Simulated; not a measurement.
# LaSe, PBE: a self-consistent calculation at fixed positions

Program: an electronic-structure code (development build), plane waves with its own PAW datasets. The cell is a known structure type with other elements put in, at an estimated volume. It was generated, and needn't be a real material.

## Input

Lengths are in Å, energies in eV and positions fractional. Keys for the starting density, mixing and convergence are left out.

```yaml
crystal:
  lattice:
    - [0.0, 2.96588, 2.96588]
    - [2.96588, 0.0, 2.96588]
    - [2.96588, 2.96588, 0.0]
  atoms:
    - { symbol: La, position: [0.0, 0.0, 0.0] }
    - { symbol: Se, position: [0.5, 0.5, 0.5] }
kpoints:
  mp_grid: { grid: [5, 5, 5], shift: [0.0, 0.0, 0.0] }
magnetization:
  spin_polarized: false
scf:
  occupations: { method: fermi_dirac }
  lower_state_search: "off"
hamiltonian:
  pseudopotentials: { kind: paw }
  xc: pbe
basis:
  ecutwfc: 420
```

## Result

- Free energy: -11723.0933 eV per cell, -5861.5467 eV per atom (its zero depends on the PAW datasets)
- Energy extrapolated to zero smearing: -11723.0740 eV per cell
- Valence electrons: 27
- k-points at the start of the run: 10
- Spin: not polarised

Electrons near each atom are the smooth valence density's integral over a sphere (radii in Å: La 1.40, Se 1.40). The spheres may overlap, only waves up to 11 Å⁻¹ are summed, and the values aren't ionic charges.

| Atom | Electrons |
|---|---|
| La 1 | 8.26 |
| Se 2 | 15.28 |

Long-wave Fourier components of the smooth valence density, as its integral over the cell times exp(-iG·r), in electrons:

| h k l | d, Å | Re | Im |
|---|---|---|---|
| 0 0 1 | 3.425 | -6.91 | 0.00 |
| 0 1 0 | 3.425 | -6.91 | 0.00 |
| 1 0 0 | 3.425 | -6.91 | 0.00 |
| 1 1 1 | 3.425 | -6.91 | 0.00 |
| 0 1 1 | 2.966 | 14.8 | 0.00 |
| 1 0 1 | 2.966 | 14.8 | 0.00 |
| 1 1 0 | 2.966 | 14.8 | 0.00 |
| 0 1 -1 | 2.097 | 9.83 | 0.00 |
| 1 0 -1 | 2.097 | 9.83 | 0.00 |
| 1 1 2 | 2.097 | 9.83 | 0.00 |
| 1 2 1 | 2.097 | 9.83 | 0.00 |
| 1 -1 0 | 2.097 | 9.83 | 0.00 |
| 2 1 1 | 2.097 | 9.83 | 0.00 |
| 1 1 -1 | 1.788 | -6.02 | 0.00 |

This state isn't known to be the ground state.
